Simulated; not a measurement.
# Mg4O4H4F4, a composed functional: a self-consistent calculation at fixed positions

Program: an electronic-structure code (development build), plane waves with its own PAW datasets. The cell is strained, with displaced atoms. It was generated, and needn't be a real material.

## Input

Lengths are in Å, energies in eV and positions fractional. Keys for the starting density, mixing and convergence are left out.

```yaml
crystal:
  lattice:
    - [10.524465, -0.157265, 0.251166]
    - [-0.047697, 3.147407, -0.021075]
    - [0.115939, -0.032077, 4.771454]
  atoms:
    - { symbol: Mg, position: [0.139309, 0.753981, 0.516718] }
    - { symbol: Mg, position: [0.368506, 0.242823, 0.009633] }
    - { symbol: Mg, position: [0.623668, 0.732121, 0.984551] }
    - { symbol: Mg, position: [0.868721, 0.259585, 0.45803] }
    - { symbol: O, position: [0.462538, 0.746842, 0.783251] }
    - { symbol: O, position: [0.051939, 0.212865, 0.301589] }
    - { symbol: O, position: [0.943748, 0.737334, 0.729609] }
    - { symbol: O, position: [0.539938, 0.261812, 0.21742] }
    - { symbol: H, position: [0.921585, 0.775866, 0.935174] }
    - { symbol: H, position: [0.582709, 0.250903, 0.413346] }
    - { symbol: H, position: [0.422595, 0.768472, 0.579812] }
    - { symbol: H, position: [0.069804, 0.249498, 0.09004] }
    - { symbol: F, position: [0.209789, 0.262813, 0.73123] }
    - { symbol: F, position: [0.297103, 0.792508, 0.243033] }
    - { symbol: F, position: [0.715976, 0.228878, 0.750825] }
    - { symbol: F, position: [0.789639, 0.755639, 0.233235] }
kpoints:
  mp_grid: { grid: [2, 6, 4], shift: [0.5, 0.5, 0.0] }
magnetization:
  spin_polarized: false
scf:
  occupations: { method: fermi_dirac, width: 0.0102 }
  lower_state_search: "off"
hamiltonian:
  pseudopotentials: { kind: paw }
  xc: { exchange: r2scan, correlation: pbesol }
basis:
  ecutwfc: 500
```

## Result

- Free energy: -13321.3283 eV per cell, -832.5830 eV per atom (its zero depends on the PAW datasets)
- Energy extrapolated to zero smearing: -13321.3283 eV per cell
- Valence electrons: 96
- k-points at the start of the run: 24
- Spin: not polarised

Electrons near each atom are the smooth valence density's integral over a sphere (radii in Å: Mg 1.40, O 0.95, H 0.66, F 0.96). The spheres may overlap, only waves up to 11 Å⁻¹ are summed, and the values aren't ionic charges.

| Atom | Electrons |
|---|---|
| Mg 1 | 9.43 |
| Mg 2 | 9.45 |
| Mg 3 | 9.45 |
| Mg 4 | 9.33 |
| O 5 | 5.86 |
| O 6 | 5.89 |
| O 7 | 5.87 |
| O 8 | 5.87 |
| H 9 | 0.97 |
| H 10 | 0.84 |
| H 11 | 0.80 |
| H 12 | 0.91 |
| F 13 | 6.79 |
| F 14 | 6.80 |
| F 15 | 6.78 |
| F 16 | 6.78 |

Long-wave Fourier components of the smooth valence density, as its integral over the cell times exp(-iG·r), in electrons:

| h k l | d, Å | Re | Im |
|---|---|---|---|
| 1 0 0 | 10.512 | -1.00 | -0.12 |
| 2 0 0 | 5.256 | -5.13 | 1.10 |
| 0 0 1 | 4.767 | 0.34 | -0.79 |
| 1 0 1 | 4.422 | -24.0 | 1.24 |
| 1 0 -1 | 4.265 | -24.3 | 2.09 |
| 2 0 1 | 3.618 | 5.03 | 1.15 |
| 3 0 0 | 3.504 | -3.41 | 1.08 |
| 2 0 -1 | 3.450 | -2.27 | 1.88 |
| 0 1 0 | 3.146 | 1.70 | -0.06 |
| 1 -1 0 | 3.039 | 1.16 | -0.97 |
| 1 1 0 | 2.990 | 0.11 | -2.70 |
| 3 0 1 | 2.890 | 18.7 | -0.45 |
| 3 0 -1 | 2.761 | 20.2 | 0.43 |
| 2 -1 0 | 2.735 | -7.54 | 0.19 |

This state isn't known to be the ground state.
